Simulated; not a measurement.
# O7Ba2Cu3Er, LDA: a self-consistent calculation at fixed positions

Program: an electronic-structure code (development build), plane waves with its own PAW datasets. The cell is a known structure type with other elements put in, at an estimated volume. It was generated, and needn't be a real material.

## Input

Lengths are in Å, energies in eV and positions fractional. Keys for the starting density, mixing and convergence are left out.

```yaml
crystal:
  lattice:
    - [3.782469, 0.0, 0.0]
    - [0.0, 3.846564, 0.0]
    - [0.0, 0.0, 11.473444]
  atoms:
    - { symbol: O, position: [0.0, 0.0, 0.1581] }
    - { symbol: O, position: [0.0, 0.0, 0.8419] }
    - { symbol: O, position: [0.5, 0.0, 0.3739] }
    - { symbol: O, position: [0.5, 0.0, 0.6261] }
    - { symbol: Ba, position: [0.5, 0.5, 0.188] }
    - { symbol: Ba, position: [0.5, 0.5, 0.812] }
    - { symbol: Cu, position: [0.0, 0.0, 0.0] }
    - { symbol: O, position: [0.0, 0.5, 0.0] }
    - { symbol: Er, position: [0.5, 0.5, 0.5] }
    - { symbol: O, position: [0.0, 0.5, 0.3726] }
    - { symbol: O, position: [0.0, 0.5, 0.6274] }
    - { symbol: Cu, position: [0.0, 0.0, 0.3485] }
    - { symbol: Cu, position: [0.0, 0.0, 0.6515] }
kpoints:
  mp_grid: { grid: [5, 5, 2], shift: [0.5, 0.0, 0.5] }
magnetization:
  spin_polarized: false
scf:
  occupations: { method: fermi_dirac }
  lower_state_search: "off"
hamiltonian:
  pseudopotentials: { kind: paw }
  xc: lda
basis:
  ecutwfc: 420
```

## Result

- Free energy: -46981.2723 eV per cell, -3613.9440 eV per atom (its zero depends on the PAW datasets)
- Energy extrapolated to zero smearing: -46980.9162 eV per cell
- Valence electrons: 141
- k-points at the start of the run: 9
- Spin: not polarised

Electrons near each atom are the smooth valence density's integral over a sphere (radii in Å: O 0.95, Ba 1.40, Cu 1.40, Er 1.40). The spheres may overlap, only waves up to 11 Å⁻¹ are summed, and the values aren't ionic charges.

| Atom | Electrons |
|---|---|
| O 1 | 5.63 |
| O 2 | 5.63 |
| O 3 | 5.65 |
| O 4 | 5.65 |
| Ba 5 | 7.42 |
| Ba 6 | 7.42 |
| Cu 7 | 19.61 |
| O 8 | 5.58 |
| Er 9 | 20.08 |
| O 10 | 5.65 |
| O 11 | 5.65 |
| Cu 12 | 19.32 |
| Cu 13 | 19.32 |

Long-wave Fourier components of the smooth valence density, as its integral over the cell times exp(-iG·r), in electrons:

| h k l | d, Å | Re | Im |
|---|---|---|---|
| 0 0 1 | 11.473 | -21.3 | 0.00 |
| 0 0 2 | 5.737 | 15.4 | 0.00 |
| 0 1 0 | 3.847 | 25.8 | 0.00 |
| 0 0 3 | 3.825 | 30.0 | 0.00 |
| 1 0 0 | 3.783 | 36.1 | 0.00 |
| 0 1 1 | 3.647 | 10.5 | 0.00 |
| 0 1 -1 | 3.647 | 10.5 | 0.00 |
| 1 0 1 | 3.592 | 20.6 | 0.00 |
| 1 0 -1 | 3.592 | 20.6 | 0.00 |
| 0 1 2 | 3.195 | -12.8 | 0.00 |
| 0 1 -2 | 3.195 | -12.8 | 0.00 |
| 1 0 2 | 3.158 | -3.79 | 0.00 |
| 1 0 -2 | 3.158 | -3.79 | 0.00 |
| 0 0 4 | 2.868 | -12.9 | 0.00 |

This state isn't known to be the ground state.
